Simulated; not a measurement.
# PLu, PBE: a self-consistent calculation at fixed positions

Program: an electronic-structure code (development build), plane waves with its own PAW datasets. The cell is a known structure type with other elements put in, then strained and with its atoms displaced. It was generated, and needn't be a real material.

## Input

Lengths are in Å, energies in eV and positions fractional. Keys for the starting density, mixing and convergence are left out.

```yaml
crystal:
  lattice:
    - [0.058068, 2.857351, 2.889082]
    - [2.79818, 0.063515, 2.883634]
    - [2.826315, 2.880039, 0.035379]
  atoms:
    - { symbol: P, position: [0.496166, 0.529261, 0.522961] }
    - { symbol: Lu, position: [0.974564, 0.041673, 0.988004] }
kpoints:
  mp_grid: { grid: [6, 6, 6], shift: [0.5, 0.5, 0.0] }
magnetization:
  spin_polarized: false
scf:
  occupations: { method: fermi_dirac, width: 0.0531 }
  lower_state_search: "off"
hamiltonian:
  pseudopotentials: { kind: paw }
  xc: pbe
basis:
  ecutwfc: 420
```

## Result

- Free energy: -15491.1263 eV per cell, -7745.5631 eV per atom (its zero depends on the PAW datasets)
- Energy extrapolated to zero smearing: -15491.1256 eV per cell
- Valence electrons: 30
- k-points at the start of the run: 108
- Spin: not polarised

Electrons near each atom are the smooth valence density's integral over a sphere (radii in Å: P 1.39, Lu 1.40). The spheres may overlap, only waves up to 11 Å⁻¹ are summed, and the values aren't ionic charges.

| Atom | Electrons |
|---|---|
| P 1 | 4.63 |
| Lu 2 | 22.82 |

Long-wave Fourier components of the smooth valence density, as its integral over the cell times exp(-iG·r), in electrons:

| h k l | d, Å | Re | Im |
|---|---|---|---|
| 1 1 1 | 3.327 | 16.0 | 0.23 |
| 0 0 1 | 3.273 | 15.8 | 1.69 |
| 1 0 0 | 3.236 | 15.5 | 2.81 |
| 0 1 0 | 3.229 | 15.1 | -4.24 |
| 1 1 0 | 2.868 | 18.3 | -1.97 |
| 1 0 1 | 2.836 | 17.7 | 3.65 |
| 0 1 1 | 2.782 | 17.5 | -3.53 |
| 2 1 1 | 2.031 | 13.0 | 1.59 |
| 1 1 2 | 2.017 | 12.9 | 0.47 |
| 1 2 1 | 2.007 | 12.3 | -3.73 |
| 0 1 -1 | 2.003 | 12.2 | -4.17 |
| 1 0 -1 | 1.987 | 12.7 | 1.10 |
| 1 -1 0 | 1.956 | 11.4 | 5.06 |
| 2 2 1 | 1.740 | 10.7 | -1.38 |

This state isn't known to be the ground state.
